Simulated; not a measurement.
# SrZrF3, LC-ωPBE: a self-consistent calculation at fixed positions

Program: an electronic-structure code (development build), plane waves with its own PAW datasets. The cell is a known structure type with other elements put in, at an estimated volume. It was generated, and needn't be a real material.

## Input

Lengths are in Å, energies in eV and positions fractional. Keys for the starting density, mixing and convergence are left out.

```yaml
crystal:
  lattice:
    - [4.302328, 0.0, 0.0]
    - [0.0, 4.302328, 0.0]
    - [0.0, 0.0, 4.302328]
  atoms:
    - { symbol: Sr, position: [0.0, 0.0, 0.0] }
    - { symbol: Zr, position: [0.5, 0.5, 0.5] }
    - { symbol: F, position: [0.0, 0.0, 0.5] }
    - { symbol: F, position: [0.5, 0.0, 0.0] }
    - { symbol: F, position: [0.0, 0.5, 0.0] }
kpoints:
  mp_grid: { grid: [3, 3, 3], shift: [0, 0, 0] }
magnetization:
  spin_polarized: false
scf:
  occupations: { method: fermi_dirac }
hamiltonian:
  pseudopotentials: { kind: paw }
  xc: lc_wpbe
basis:
  ecutwfc: 420
```

## Result

The hybrid ran on the mesh above. Its free energy and density were then corrected to a 4×4×4 mesh, by adding the change that a PBE run showed between the two meshes.

- Free energy: -10153.0154 eV per cell, -2030.6031 eV per atom (its zero depends on the PAW datasets)
- Valence electrons: 43
- k-points at the start of the run: 4
- Spin: not polarised

Electrons near each atom are the smooth valence density's integral over a sphere (radii in Å: Sr 1.40, Zr 1.40, F 0.96). The spheres may overlap, only waves up to 11 Å⁻¹ are summed, and the values aren't ionic charges.

| Atom | Electrons |
|---|---|
| Sr 1 | 8.67 |
| Zr 2 | 9.56 |
| F 3 | 6.77 |
| F 4 | 6.77 |
| F 5 | 6.77 |

Long-wave Fourier components of the smooth valence density, as its integral over the cell times exp(-iG·r), in electrons:

| h k l | d, Å | Re | Im |
|---|---|---|---|
| 0 0 1 | 4.302 | 4.93 | 0.00 |
| 0 1 0 | 4.302 | 4.93 | 0.00 |
| 1 0 0 | 4.302 | 4.93 | 0.00 |
| 0 1 1 | 3.042 | 5.12 | 0.00 |
| 0 1 -1 | 3.042 | 5.12 | 0.00 |
| 1 0 1 | 3.042 | 5.12 | 0.00 |
| 1 0 -1 | 3.042 | 5.12 | 0.00 |
| 1 1 0 | 3.042 | 5.12 | 0.00 |
| 1 -1 0 | 3.042 | 5.12 | 0.00 |
| 1 1 1 | 2.484 | -15.5 | 0.00 |
| 1 1 -1 | 2.484 | -15.5 | 0.00 |
| 1 -1 1 | 2.484 | -15.5 | 0.00 |
| 1 -1 -1 | 2.484 | -15.5 | 0.00 |
| 0 0 2 | 2.151 | 19.8 | 0.00 |

This state isn't known to be the ground state.
